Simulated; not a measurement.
# SbSe2N2H4, PBEsol: a self-consistent calculation at fixed positions

Program: an electronic-structure code (development build), plane waves with its own PAW datasets. The cell is a known structure type with other elements put in, at an estimated volume. It was generated, and needn't be a real material.

## Input

Lengths are in Å, energies in eV and positions fractional. Keys for the starting density, mixing and convergence are left out.

```yaml
crystal:
  lattice:
    - [0.0, 3.693405, 0.0]
    - [6.078363, -1.846703, 0.0]
    - [1.552019, 0.0, -5.516699]
  atoms:
    - { symbol: Sb, position: [0.0, 0.0, 0.0] }
    - { symbol: Se, position: [0.8812, 0.7624, 0.7537] }
    - { symbol: Se, position: [0.1188, 0.2376, 0.2463] }
    - { symbol: "N", position: [0.6067, 0.2134, 0.7706] }
    - { symbol: "N", position: [0.3933, 0.7866, 0.2294] }
    - { symbol: H, position: [0.61, 0.22, 0.566] }
    - { symbol: H, position: [0.39, 0.78, 0.434] }
    - { symbol: H, position: [0.701, 0.402, 0.7762] }
    - { symbol: H, position: [0.299, 0.598, 0.2238] }
kpoints:
  mp_grid: { grid: [5, 3, 3], shift: [0.0, 0.0, 0.0] }
magnetization:
  spin_polarized: false
scf:
  occupations: { method: fermi_dirac }
  lower_state_search: "off"
hamiltonian:
  pseudopotentials: { kind: paw }
  xc: pbesol
basis:
  ecutwfc: 420
```

## Result

- Free energy: -18074.2464 eV per cell, -2008.2496 eV per atom (its zero depends on the PAW datasets)
- Energy extrapolated to zero smearing: -18074.1909 eV per cell
- Valence electrons: 61
- k-points at the start of the run: 23
- Spin: not polarised

Electrons near each atom are the smooth valence density's integral over a sphere (radii in Å: Sb 1.40, Se 1.40, N 1.02, H 0.66). The spheres may overlap, only waves up to 11 Å⁻¹ are summed, and the values aren't ionic charges.

| Atom | Electrons |
|---|---|
| Sb 1 | 13.28 |
| Se 2 | 15.05 |
| Se 3 | 15.05 |
| N 4 | 4.92 |
| N 5 | 4.92 |
| H 6 | 0.72 |
| H 7 | 0.72 |
| H 8 | 0.74 |
| H 9 | 0.74 |

Long-wave Fourier components of the smooth valence density, as its integral over the cell times exp(-iG·r), in electrons:

| h k l | d, Å | Re | Im |
|---|---|---|---|
| 0 1 0 | 5.851 | 15.8 | 0.00 |
| 0 0 1 | 5.517 | 13.0 | 0.00 |
| 0 1 1 | 4.699 | -5.78 | 0.00 |
| 0 1 -1 | 3.561 | 24.9 | 0.00 |
| 1 0 0 | 3.522 | 20.0 | 0.00 |
| 1 -1 0 | 3.522 | 20.0 | 0.00 |
| 1 0 1 | 3.085 | -11.2 | 0.00 |
| 1 -1 -1 | 3.085 | -11.2 | 0.00 |
| 0 2 1 | 2.934 | 6.94 | 0.00 |
| 0 2 0 | 2.926 | -19.1 | 0.00 |
| 1 0 -1 | 2.865 | 28.4 | 0.00 |
| 1 -1 1 | 2.865 | 28.4 | 0.00 |
| 0 1 2 | 2.805 | 6.11 | 0.00 |
| 0 0 2 | 2.758 | -18.8 | 0.00 |

This state isn't known to be the ground state.
